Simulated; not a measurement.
# DyPd3Si, a composed functional: a self-consistent calculation at fixed positions

Program: an electronic-structure code (development build), plane waves with its own PAW datasets. The cell is a known structure type with other elements put in, at an estimated volume. It was generated, and needn't be a real material.

## Input

Lengths are in Å, energies in eV and positions fractional. Keys for the starting density, mixing and convergence are left out.

```yaml
crystal:
  lattice:
    - [4.238478, 0.0, 0.0]
    - [0.0, 4.238478, 0.0]
    - [0.0, 0.0, 4.238478]
  atoms:
    - { symbol: Dy, position: [0.0, 0.0, 0.0] }
    - { symbol: Pd, position: [0.0, 0.5, 0.5] }
    - { symbol: Pd, position: [0.5, 0.0, 0.5] }
    - { symbol: Pd, position: [0.5, 0.5, 0.0] }
    - { symbol: Si, position: [0.5, 0.5, 0.5] }
kpoints:
  mp_grid: { grid: [4, 4, 4], shift: [0.5, 0.5, 0.5] }
magnetization:
  spin_polarized: false
scf:
  occupations: { method: fermi_dirac }
  lower_state_search: "off"
hamiltonian:
  pseudopotentials: { kind: paw }
  xc: { exchange: { pbe: 0.67, rpbe: 0.33 }, correlation: lyp }
basis:
  ecutwfc: 420
```

## Result

- Free energy: -32151.1591 eV per cell, -6430.2318 eV per atom (its zero depends on the PAW datasets)
- Energy extrapolated to zero smearing: -32150.7562 eV per cell
- Valence electrons: 78
- k-points at the start of the run: 4
- Spin: not polarised

Electrons near each atom are the smooth valence density's integral over a sphere (radii in Å: Dy 1.40, Pd 1.40, Si 1.40). The spheres may overlap, only waves up to 11 Å⁻¹ are summed, and the values aren't ionic charges.

| Atom | Electrons |
|---|---|
| Dy 1 | 18.02 |
| Pd 2 | 17.88 |
| Pd 3 | 17.88 |
| Pd 4 | 17.88 |
| Si 5 | 5.97 |

Long-wave Fourier components of the smooth valence density, as its integral over the cell times exp(-iG·r), in electrons:

| h k l | d, Å | Re | Im |
|---|---|---|---|
| 0 0 1 | 4.239 | -1.06 | 0.00 |
| 0 1 0 | 4.239 | -1.06 | 0.00 |
| 1 0 0 | 4.239 | -1.06 | 0.00 |
| 0 1 1 | 2.997 | 2.13 | 0.00 |
| 0 1 -1 | 2.997 | 2.13 | 0.00 |
| 1 0 1 | 2.997 | 2.13 | 0.00 |
| 1 0 -1 | 2.997 | 2.13 | 0.00 |
| 1 1 0 | 2.997 | 2.13 | 0.00 |
| 1 -1 0 | 2.997 | 2.13 | 0.00 |
| 1 1 1 | 2.447 | 39.1 | 0.00 |
| 1 1 -1 | 2.447 | 39.1 | 0.00 |
| 1 -1 1 | 2.447 | 39.1 | 0.00 |
| 1 -1 -1 | 2.447 | 39.1 | 0.00 |
| 0 0 2 | 2.119 | 33.6 | 0.00 |

A later search on this cell and these settings reached a state 2.0 meV per atom lower, so the state above isn't the ground state.
